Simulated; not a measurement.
# GaSb, PBEsol: a self-consistent calculation at fixed positions

Program: an electronic-structure code (development build), plane waves with its own PAW datasets. The cell is strained, with displaced atoms. It was generated, and needn't be a real material.

## Input

Lengths are in Å, energies in eV and positions fractional. Keys for the starting density, mixing and convergence are left out.

```yaml
crystal:
  lattice:
    - [0.019664, 3.109354, 3.10509]
    - [3.077134, 0.020447, 3.104306]
    - [3.074089, 3.105526, 0.023492]
  atoms:
    - { symbol: Ga, position: [0.005598, 0.991115, 0.991706] }
    - { symbol: Sb, position: [0.28125, 0.232374, 0.238614] }
kpoints:
  mp_grid: { grid: [5, 5, 5], shift: [0.0, 0.5, 0.0] }
magnetization:
  spin_polarized: false
scf:
  occupations: { method: gaussian, width: 0.1077 }
  lower_state_search: "off"
hamiltonian:
  pseudopotentials: { kind: paw }
  xc: pbesol
basis:
  ecutwfc: 420
```

## Result

- Free energy: -10151.4867 eV per cell, -5075.7433 eV per atom (its zero depends on the PAW datasets)
- Energy extrapolated to zero smearing: -10151.4864 eV per cell
- Valence electrons: 28
- k-points at the start of the run: 63
- Spin: not polarised

Electrons near each atom are the smooth valence density's integral over a sphere (radii in Å: Ga 1.40, Sb 1.40). The spheres may overlap, only waves up to 11 Å⁻¹ are summed, and the values aren't ionic charges.

| Atom | Electrons |
|---|---|
| Ga 1 | 12.06 |
| Sb 2 | 13.17 |

Long-wave Fourier components of the smooth valence density, as its integral over the cell times exp(-iG·r), in electrons:

| h k l | d, Å | Re | Im |
|---|---|---|---|
| 1 1 1 | 3.587 | 10.0 | 10.9 |
| 1 0 0 | 3.557 | 7.90 | -10.3 |
| 0 1 0 | 3.556 | 11.0 | -9.48 |
| 0 0 1 | 3.551 | 10.6 | -9.54 |
| 1 0 1 | 3.097 | 0.17 | 1.28 |
| 1 1 0 | 3.093 | 0.14 | 0.97 |
| 0 1 1 | 3.066 | 0.22 | -0.65 |
| 2 1 1 | 2.197 | 13.8 | -1.07 |
| 1 2 1 | 2.185 | 13.8 | 1.58 |
| 1 1 2 | 2.185 | 13.8 | 1.30 |
| 0 1 -1 | 2.180 | 13.8 | 0.28 |
| 1 -1 0 | 2.173 | 13.5 | -2.61 |
| 1 0 -1 | 2.169 | 13.5 | -2.33 |
| 2 1 2 | 1.874 | 5.74 | -4.67 |

This state isn't known to be the ground state.
